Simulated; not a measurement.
# Be5Au, PBE: a self-consistent calculation at fixed positions

Program: an electronic-structure code (development build), plane waves with its own PAW datasets. The cell matches entry 1510596 of the Crystallography Open Database, at 0.989 times its volume per atom.

## Input

Lengths are in Å, energies in eV and positions fractional. Keys for the starting density, mixing and convergence are left out.

```yaml
crystal:
  lattice:
    - [0.0, 3.036734, 3.036734]
    - [3.036734, 0.0, 3.036734]
    - [3.036734, 3.036734, 0.0]
  atoms:
    - { symbol: Be, position: [0.625, 0.625, 0.625] }
    - { symbol: Be, position: [0.125, 0.625, 0.625] }
    - { symbol: Be, position: [0.625, 0.625, 0.125] }
    - { symbol: Be, position: [0.625, 0.125, 0.625] }
    - { symbol: Au, position: [0.0, 0.0, 0.0] }
    - { symbol: Be, position: [0.25, 0.25, 0.25] }
kpoints:
  mp_grid: { grid: [5, 5, 5], shift: [0.0, 0.0, 0.0] }
magnetization:
  spin_polarized: false
scf:
  occupations: { method: fermi_dirac }
  lower_state_search: "off"
hamiltonian:
  pseudopotentials: { kind: paw }
  xc: pbe
basis:
  ecutwfc: 420
```

## Result

- Free energy: -13613.7025 eV per cell, -2268.9504 eV per atom (its zero depends on the PAW datasets)
- Energy extrapolated to zero smearing: -13613.6823 eV per cell
- Valence electrons: 29
- k-points at the start of the run: 10
- Spin: not polarised

Electrons near each atom are the smooth valence density's integral over a sphere (radii in Å: Be 1.31, Au 1.40). The spheres may overlap, only waves up to 11 Å⁻¹ are summed, and the values aren't ionic charges.

| Atom | Electrons |
|---|---|
| Be 1 | 2.46 |
| Be 2 | 2.46 |
| Be 3 | 2.46 |
| Be 4 | 2.46 |
| Au 5 | 18.17 |
| Be 6 | 1.90 |

Long-wave Fourier components of the smooth valence density, as its integral over the cell times exp(-iG·r), in electrons:

| h k l | d, Å | Re | Im |
|---|---|---|---|
| 0 0 1 | 3.506 | 11.9 | 0.47 |
| 0 1 0 | 3.506 | 11.9 | 0.47 |
| 1 0 0 | 3.506 | 11.9 | 0.47 |
| 1 1 1 | 3.506 | 11.9 | -0.47 |
| 0 1 1 | 3.037 | 11.2 | 0.00 |
| 1 0 1 | 3.037 | 11.2 | 0.00 |
| 1 1 0 | 3.037 | 11.2 | 0.00 |
| 0 1 -1 | 2.147 | 8.02 | 0.00 |
| 1 0 -1 | 2.147 | 8.02 | 0.00 |
| 1 1 2 | 2.147 | 8.02 | 0.00 |
| 1 2 1 | 2.147 | 8.02 | 0.00 |
| 1 -1 0 | 2.147 | 8.02 | 0.00 |
| 2 1 1 | 2.147 | 8.02 | 0.00 |
| 0 1 2 | 1.831 | 5.86 | -0.10 |

This state isn't known to be the ground state.
